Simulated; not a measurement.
# Sn4Ca2Be4, a composed functional: a self-consistent calculation at fixed positions

Program: an electronic-structure code (development build), plane waves with its own PAW datasets. The cell is a known structure type with other elements put in, then strained and with its atoms displaced. It was generated, and needn't be a real material.

## Input

Lengths are in Å, energies in eV and positions fractional. Keys for the starting density, mixing and convergence are left out.

```yaml
crystal:
  lattice:
    - [4.248611, 0.021919, -0.006122]
    - [0.021919, 4.423334, -0.029496]
    - [-0.015108, -0.072785, 10.959078]
  atoms:
    - { symbol: Sn, position: [0.265152, 0.245786, 0.354642] }
    - { symbol: Sn, position: [0.788058, 0.732102, 0.627858] }
    - { symbol: Ca, position: [0.277312, 0.258785, 0.773061] }
    - { symbol: Ca, position: [0.722446, 0.788758, 0.263599] }
    - { symbol: Be, position: [0.241553, 0.290319, 0.109611] }
    - { symbol: Be, position: [0.749535, 0.741797, 0.897174] }
    - { symbol: Sn, position: [0.728076, 0.219615, 0.990157] }
    - { symbol: Sn, position: [0.262391, 0.722472, 0.006415] }
    - { symbol: Be, position: [0.724091, 0.269963, 0.499587] }
    - { symbol: Be, position: [0.246165, 0.755842, 0.496364] }
kpoints:
  mp_grid: { grid: [4, 4, 2], shift: [0.5, 0.0, 0.0] }
magnetization:
  spin_polarized: false
scf:
  occupations: { method: cold, width: 0.034 }
  lower_state_search: "off"
hamiltonian:
  pseudopotentials: { kind: paw }
  xc: { exchange: b88, correlation: lyp }
basis:
  ecutwfc: 420
```

## Result

- Free energy: -28177.9496 eV per cell, -2817.7950 eV per atom (its zero depends on the PAW datasets)
- Energy extrapolated to zero smearing: -28177.9497 eV per cell
- Valence electrons: 84
- k-points at the start of the run: 16
- Spin: not polarised

Electrons near each atom are the smooth valence density's integral over a sphere (radii in Å: Sn 1.40, Ca 1.40, Be 1.31). The spheres may overlap, only waves up to 11 Å⁻¹ are summed, and the values aren't ionic charges.

| Atom | Electrons |
|---|---|
| Sn 1 | 12.45 |
| Sn 2 | 12.42 |
| Ca 3 | 8.42 |
| Ca 4 | 8.44 |
| Be 5 | 1.99 |
| Be 6 | 2.00 |
| Sn 7 | 12.59 |
| Sn 8 | 12.60 |
| Be 9 | 1.60 |
| Be 10 | 1.61 |

Long-wave Fourier components of the smooth valence density, as its integral over the cell times exp(-iG·r), in electrons:

| h k l | d, Å | Re | Im |
|---|---|---|---|
| 0 0 1 | 10.958 | 8.96 | -0.85 |
| 0 0 2 | 5.479 | 7.57 | 3.85 |
| 0 1 0 | 4.423 | 0.16 | -0.19 |
| 1 0 0 | 4.248 | -3.32 | -0.32 |
| 0 1 -1 | 4.120 | 2.69 | 0.46 |
| 0 1 1 | 4.083 | -1.81 | -5.11 |
| 1 0 -1 | 3.965 | 0.89 | -4.67 |
| 1 0 1 | 3.958 | -7.12 | 0.15 |
| 0 0 3 | 3.653 | 31.2 | 3.66 |
| 0 1 -2 | 3.464 | -20.2 | 0.19 |
| 0 1 2 | 3.419 | 17.7 | 4.08 |
| 1 0 -2 | 3.362 | -14.6 | 5.34 |
| 1 0 2 | 3.353 | 14.9 | -1.86 |
| 1 1 0 | 3.079 | -11.6 | 7.01 |

This state isn't known to be the ground state.
